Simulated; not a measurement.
# Sr2InTaO6, a composed functional: a self-consistent calculation at fixed positions

Program: an electronic-structure code (development build), plane waves with its own PAW datasets. The cell is strained, with displaced atoms. It was generated, and needn't be a real material.

## Input

Lengths are in Å, energies in eV and positions fractional. Keys for the starting density, mixing and convergence are left out.

```yaml
crystal:
  lattice:
    - [0.047775, 5.775472, 0.010305]
    - [5.919899, 0.047775, 0.02199]
    - [2.968247, 2.904318, -3.983396]
  atoms:
    - { symbol: Sr, position: [0.756277, 0.239248, 0.531313] }
    - { symbol: Sr, position: [0.283273, 0.735816, 0.478308] }
    - { symbol: In, position: [0.99437, 0.009388, 0.999616] }
    - { symbol: Ta, position: [0.496624, 0.524917, 0.954476] }
    - { symbol: O, position: [0.24371, 0.247264, 0.492513] }
    - { symbol: O, position: [0.731757, 0.727536, 0.508265] }
    - { symbol: O, position: [0.270854, 0.213689, 0.0088] }
    - { symbol: O, position: [0.235757, 0.755413, 0.938083] }
    - { symbol: O, position: [0.700843, 0.775741, 0.00077] }
    - { symbol: O, position: [0.807038, 0.314424, 0.954438] }
kpoints:
  mp_grid: { grid: [2, 2, 3], shift: [0, 0, 0] }
magnetization:
  spin_polarized: false
scf:
  occupations: { method: cold, width: 0.0447 }
hamiltonian:
  pseudopotentials: { kind: paw }
  xc:
    exchange: hjs_pbesol
    correlation: pbesol
    exx: { coeff: 0.158, omega: 0.184 }
basis:
  ecutwfc: 420
```

## Result

The hybrid ran on the mesh above. Its free energy and density were then corrected to a 4×4×5 mesh, by adding the change that a PBEsol run showed between the two meshes.

- Free energy: -25756.2374 eV per cell, -2575.6237 eV per atom (its zero depends on the PAW datasets)
- Valence electrons: 82
- k-points at the start of the run: 8
- Spin: not polarised

Electrons near each atom are the smooth valence density's integral over a sphere (radii in Å: Sr 1.40, In 1.40, Ta 1.40, O 0.95). The spheres may overlap, only waves up to 11 Å⁻¹ are summed, and the values aren't ionic charges.

| Atom | Electrons |
|---|---|
| Sr 1 | 8.00 |
| Sr 2 | 8.05 |
| In 3 | 12.07 |
| Ta 4 | 11.75 |
| O 5 | 5.71 |
| O 6 | 5.88 |
| O 7 | 5.73 |
| O 8 | 5.73 |
| O 9 | 5.71 |
| O 10 | 5.70 |

Long-wave Fourier components of the smooth valence density, as the integral over the cell of the density times exp(-iG·r), in electrons:

| h k l | d, Å | Re | Im |
|---|---|---|---|
| 0 1 0 | 4.775 | 0.09 | 1.19 |
| 0 1 1 | 4.741 | 2.62 | -1.83 |
| 1 0 0 | 4.690 | -0.84 | -0.35 |
| 1 0 1 | 4.674 | 0.15 | -1.57 |
| 1 1 1 | 4.168 | 14.6 | 2.54 |
| 1 -1 0 | 4.100 | 15.0 | 4.54 |
| 0 0 1 | 3.999 | 15.0 | 5.94 |
| 0 2 1 | 2.960 | 14.8 | 2.02 |
| 1 1 0 | 2.897 | 12.3 | -6.75 |
| 2 0 1 | 2.887 | 14.7 | -0.26 |
| 1 1 2 | 2.874 | 10.9 | 2.08 |
| 1 -1 1 | 2.867 | 12.2 | -1.97 |
| 1 -1 -1 | 2.859 | 12.2 | 1.48 |
| 1 2 1 | 2.523 | -4.65 | 0.31 |

This state isn't known to be the ground state.
